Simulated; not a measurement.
# In5AgSe8, r2SCAN: a self-consistent calculation at fixed positions

Program: an electronic-structure code (development build), plane waves with its own PAW datasets. The cell is a slab in vacuum. It was generated, and needn't be a real material.

## Input

Lengths are in Å, energies in eV and positions fractional. Keys for the starting density, mixing and convergence are left out.

```yaml
crystal:
  lattice:
    - [13.344046, 0.0, 0.0]
    - [-0.060763, 5.877059, 0.0]
    - [0.0, 0.0, 22.55357446]
  atoms:
    - { symbol: In, position: [0.207404, 0.503798, 0.44036538] }
    - { symbol: In, position: [0.698941, 0.992186, 0.44745254] }
    - { symbol: In, position: [0.603043, 0.515078, 0.55537729] }
    - { symbol: In, position: [0.093697, 0.003066, 0.5620871] }
    - { symbol: Ag, position: [0.399391, 0.002659, 0.49857215] }
    - { symbol: In, position: [0.899534, 0.491264, 0.50115256] }
    - { symbol: Se, position: [0.92791, 0.23223, 0.59151681] }
    - { symbol: Se, position: [0.757805, 0.77933, 0.53333807] }
    - { symbol: Se, position: [0.040764, 0.756859, 0.46380262] }
    - { symbol: Se, position: [0.864243, 0.226855, 0.40596818] }
    - { symbol: Se, position: [0.429408, 0.706283, 0.59403182] }
    - { symbol: Se, position: [0.246187, 0.259617, 0.53824015] }
    - { symbol: Se, position: [0.545915, 0.278748, 0.45947413] }
    - { symbol: Se, position: [0.368484, 0.727796, 0.40720951] }
kpoints:
  mp_grid: { grid: [2, 3, 1], shift: [0.0, 0.5, 0.0] }
magnetization:
  spin_polarized: false
scf:
  occupations: { method: fermi_dirac }
hamiltonian:
  pseudopotentials: { kind: paw }
  xc: r2scan
basis:
  ecutwfc: 500
```

## Result

- Free energy: -79489.7711 eV per cell, -5677.8408 eV per atom (its zero depends on the PAW datasets)
- Energy extrapolated to zero smearing: -79489.6977 eV per cell
- Valence electrons: 212
- k-points at the start of the run: 4
- Spin: not polarised

Electrons near each atom are the smooth valence density's integral over a sphere (radii in Å: In 1.40, Ag 1.40, Se 1.40). The spheres may overlap, only waves up to 11 Å⁻¹ are summed, and the values aren't ionic charges.

| Atom | Electrons |
|---|---|
| In 1 | 11.29 |
| In 2 | 11.36 |
| In 3 | 11.30 |
| In 4 | 11.31 |
| Ag 5 | 17.96 |
| In 6 | 11.44 |
| Se 7 | 14.95 |
| Se 8 | 15.09 |
| Se 9 | 14.98 |
| Se 10 | 14.87 |
| Se 11 | 14.78 |
| Se 12 | 14.95 |
| Se 13 | 14.91 |
| Se 14 | 14.85 |

Long-wave Fourier components of the smooth valence density, as its integral over the cell times exp(-iG·r), in electrons:

| h k l | d, Å | Re | Im |
|---|---|---|---|
| 0 0 1 | 22.554 | -194 | -0.30 |
| 1 0 0 | 13.343 | -4.28 | -2.38 |
| 1 0 1 | 11.484 | 4.56 | 3.39 |
| 1 0 -1 | 11.484 | 3.92 | 0.85 |
| 0 0 2 | 11.277 | 147 | 0.55 |
| 1 0 2 | 8.613 | -4.62 | -3.91 |
| 1 0 -2 | 8.613 | -3.72 | 1.05 |
| 0 0 3 | 7.518 | -85.5 | -0.73 |
| 2 0 0 | 6.672 | 8.56 | 31.9 |
| 1 0 3 | 6.550 | 4.48 | 4.04 |
| 1 0 -3 | 6.550 | 3.85 | -2.94 |
| 2 0 1 | 6.398 | -3.44 | -17.0 |
| 2 0 -1 | 6.398 | -9.85 | -34.0 |
| 0 1 0 | 5.877 | 3.56 | 0.12 |

This state isn't known to be the ground state.
